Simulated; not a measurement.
# Ga2Na2Ti2O, PBE +U: a self-consistent calculation at fixed positions

Program: an electronic-structure code (development build), plane waves with its own PAW datasets. The cell is a known structure type with other elements put in, then strained and with its atoms displaced. It was generated, and needn't be a real material.

## Input

Lengths are in Å, energies in eV and positions fractional. Keys for the starting density, mixing and convergence are left out.

```yaml
crystal:
  lattice:
    - [-0.140884, 4.0447, 0.009836]
    - [3.793259, -0.140884, 0.017434]
    - [1.791429, 1.932298, -7.905599]
  atoms:
    - { symbol: Ga, position: [0.107442, 0.102602, 0.771167] }
    - { symbol: Ga, position: [0.887115, 0.893595, 0.241252] }
    - { symbol: Na, position: [0.317156, 0.340468, 0.36367] }
    - { symbol: Na, position: [0.672052, 0.700484, 0.638341] }
    - { symbol: Ti, position: [0.490318, 0.990368, 0.005165], spin: 1.0 }
    - { symbol: Ti, position: [0.000632, 0.495194, 0.002078], spin: 1.0 }
    - { symbol: O, position: [0.505991, 0.485617, 0.994269] }
kpoints:
  mp_grid: { grid: [5, 5, 3], shift: [0.5, 0.5, 0.5] }
magnetization:
  spin_polarized: true
scf:
  occupations: { method: fermi_dirac }
hamiltonian:
  pseudopotentials: { kind: paw }
  xc: pbe
  hubbard:
    projectors: all-electron-ortho-atomic
    sites:
      - { species: Ti, l: d, u_eff: 3.96 }
      - { species: O, l: p, u_eff: 0.0 }
    v: [{ species: [Ti, O], l: [d, p], v: 0.2, r_cut: 2.231 }]
basis:
  ecutwfc: 420
```

## Result

- Free energy: -16100.8146 eV per cell, -2300.1164 eV per atom (its zero depends on the PAW datasets)
- Energy extrapolated to zero smearing: -16100.7826 eV per cell
- Valence electrons: 74
- k-points at the start of the run: 38
- Spin: collinear
- Total spin moment of the cell: about 0.5 μB

Electrons near each atom are the smooth valence density's integral over a sphere (radii in Å: Ga 1.40, Na 1.40, Ti 1.40, O 0.95). The spheres may overlap, only waves up to 11 Å⁻¹ are summed, and the values aren't ionic charges. The spin moments are the program's own, from other spheres that don't overlap.

| Atom | Electrons | Spin moment, μB |
|---|---|---|
| Ga 1 | 12.16 | 0.01 |
| Ga 2 | 12.14 | 0.01 |
| Na 3 | 8.37 | 0.00 |
| Na 4 | 8.37 | 0.00 |
| Ti 5 | 11.57 | -0.47 |
| Ti 6 | 11.35 | 0.79 |
| O 7 | 5.89 | 0.02 |

Long-wave Fourier components of the smooth valence density, as its integral over the cell times exp(-iG·r), in electrons:

| h k l | d, Å | Re | Im |
|---|---|---|---|
| 0 0 1 | 7.919 | 19.0 | -0.31 |
| 0 0 2 | 3.959 | -0.16 | 1.19 |
| 1 0 0 | 3.917 | 4.59 | -0.32 |
| 1 0 1 | 3.906 | 3.91 | -0.88 |
| 0 1 0 | 3.690 | 5.10 | 0.80 |
| 0 1 1 | 3.675 | 3.10 | -0.11 |
| 1 0 -1 | 3.215 | -1.87 | -0.37 |
| 1 0 2 | 3.198 | -3.45 | 0.63 |
| 0 1 -1 | 3.090 | -1.42 | -1.95 |
| 0 1 2 | 3.063 | -3.80 | -1.80 |
| 1 -1 0 | 2.866 | 20.8 | 1.88 |
| 1 -1 1 | 2.698 | -15.2 | -1.25 |
| 1 -1 -1 | 2.692 | -16.1 | -2.07 |
| 1 1 1 | 2.667 | 20.4 | -1.73 |

This state isn't known to be the ground state.
